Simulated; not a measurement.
# DyB2Ru3, PBE: a self-consistent calculation at fixed positions

Program: an electronic-structure code (development build), plane waves with its own PAW datasets. The cell is a known structure type with other elements put in, then strained and with its atoms displaced. It was generated, and needn't be a real material.

## Input

Lengths are in Å, energies in eV and positions fractional. Keys for the starting density, mixing and convergence are left out.

```yaml
crystal:
  lattice:
    - [5.662555, -0.116601, 0.064579]
    - [-2.932257, 4.871942, 0.002712]
    - [0.035552, 0.02225, 2.948237]
  atoms:
    - { symbol: Dy, position: [0.995174, 0.024213, 0.121938] }
    - { symbol: B, position: [0.316829, 0.645064, 0.946121] }
    - { symbol: B, position: [0.659545, 0.388798, 0.063025] }
    - { symbol: Ru, position: [0.510482, 0.985885, 0.500458] }
    - { symbol: Ru, position: [0.508326, 0.501507, 0.51385] }
    - { symbol: Ru, position: [0.965441, 0.510873, 0.440059] }
kpoints:
  mp_grid: { grid: [4, 4, 6], shift: [0.5, 0.5, 0.0] }
magnetization:
  spin_polarized: false
scf:
  occupations: { method: fermi_dirac }
  lower_state_search: "off"
hamiltonian:
  pseudopotentials: { kind: paw }
  xc: pbe
basis:
  ecutwfc: 420
```

## Result

- Free energy: -28550.3749 eV per cell, -4758.3958 eV per atom (its zero depends on the PAW datasets)
- Energy extrapolated to zero smearing: -28549.9903 eV per cell
- Valence electrons: 74
- k-points at the start of the run: 48
- Spin: not polarised

Electrons near each atom are the smooth valence density's integral over a sphere (radii in Å: Dy 1.40, B 1.15, Ru 1.40). The spheres may overlap, only waves up to 11 Å⁻¹ are summed, and the values aren't ionic charges.

| Atom | Electrons |
|---|---|
| Dy 1 | 18.05 |
| B 2 | 3.08 |
| B 3 | 3.70 |
| Ru 4 | 15.31 |
| Ru 5 | 15.80 |
| Ru 6 | 15.62 |

Long-wave Fourier components of the smooth valence density, as its integral over the cell times exp(-iG·r), in electrons:

| h k l | d, Å | Re | Im |
|---|---|---|---|
| 1 -1 0 | 4.968 | 2.34 | 0.48 |
| 0 1 0 | 4.810 | 0.03 | 0.02 |
| 1 0 0 | 4.790 | 0.91 | 4.71 |
| 0 0 1 | 2.947 | -16.2 | -11.5 |
| 1 -2 0 | 2.841 | 4.07 | 10.4 |
| 2 -1 0 | 2.829 | 5.91 | -2.34 |
| 1 1 0 | 2.741 | 5.12 | -3.65 |
| 1 -1 1 | 2.550 | 14.3 | -1.58 |
| 1 0 1 | 2.542 | 17.5 | -13.7 |
| 0 1 1 | 2.531 | 12.5 | -7.53 |
| 1 -1 -1 | 2.521 | 14.5 | 6.66 |
| 0 1 -1 | 2.496 | 15.4 | 2.76 |
| 2 -2 0 | 2.484 | 30.6 | 4.45 |
| 1 0 -1 | 2.479 | 14.0 | 8.66 |

This state isn't known to be the ground state.
